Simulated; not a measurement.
# Al4Th2, a composed functional: a self-consistent calculation at fixed positions

Program: an electronic-structure code (development build), plane waves with its own PAW datasets. The cell is disordered. It was generated, and needn't be a real material.

## Input

Lengths are in Å, energies in eV and positions fractional. Keys for the starting density, mixing and convergence are left out.

```yaml
crystal:
  lattice:
    - [5.680479, -0.865246, 0.081411]
    - [-0.733624, 5.339323, 0.977149]
    - [0.878563, 0.869274, 5.572885]
  atoms:
    - { symbol: Al, position: [0.135939, 0.15059, 0.973434] }
    - { symbol: Al, position: [0.704763, 0.926642, 0.320415] }
    - { symbol: Al, position: [0.572667, 0.465445, 0.255195] }
    - { symbol: Al, position: [0.100894, 0.492797, 0.193011] }
    - { symbol: Th, position: [0.662588, 0.138939, 0.76588] }
    - { symbol: Th, position: [0.130668, 0.810368, 0.564723] }
kpoints:
  mp_grid: { grid: [4, 4, 4], shift: [0.5, 0.0, 0.0] }
magnetization:
  spin_polarized: false
scf:
  occupations: { method: fermi_dirac }
  lower_state_search: "off"
hamiltonian:
  pseudopotentials: { kind: paw }
  xc: { exchange: r2scan, correlation: pbe }
basis:
  ecutwfc: 500
```

## Result

- Free energy: -28645.5250 eV per cell, -4774.2542 eV per atom (its zero depends on the PAW datasets)
- Energy extrapolated to zero smearing: -28645.4528 eV per cell
- Valence electrons: 36
- k-points at the start of the run: 32
- Spin: not polarised

Electrons near each atom are the smooth valence density's integral over a sphere (radii in Å: Al 1.40, Th 1.40). The spheres may overlap, only waves up to 11 Å⁻¹ are summed, and the values aren't ionic charges.

| Atom | Electrons |
|---|---|
| Al 1 | 2.07 |
| Al 2 | 2.16 |
| Al 3 | 1.87 |
| Al 4 | 1.93 |
| Th 5 | 8.50 |
| Th 6 | 8.45 |

Long-wave Fourier components of the smooth valence density, as the integral over the cell of the density times exp(-iG·r), in electrons:

| h k l | d, Å | Re | Im |
|---|---|---|---|
| 1 0 0 | 5.351 | 1.82 | 1.10 |
| 0 0 1 | 5.273 | -4.98 | 6.22 |
| 0 1 0 | 4.912 | 6.90 | 0.14 |
| 0 1 1 | 4.487 | 1.11 | -0.71 |
| 1 -1 0 | 4.447 | -7.88 | -3.48 |
| 1 0 1 | 4.329 | -5.37 | 2.06 |
| 1 -1 -1 | 3.619 | 0.27 | 10.3 |
| 1 0 -1 | 3.363 | -0.36 | 3.15 |
| 1 1 1 | 3.281 | -7.71 | 1.45 |
| 1 -1 1 | 3.215 | 3.08 | -1.32 |
| 1 1 0 | 3.129 | 4.46 | 5.29 |
| 0 1 -1 | 3.084 | -2.94 | -7.89 |
| 2 -1 0 | 2.778 | -2.14 | -3.40 |
| 0 1 2 | 2.775 | 1.87 | 3.94 |

This state isn't known to be the ground state.
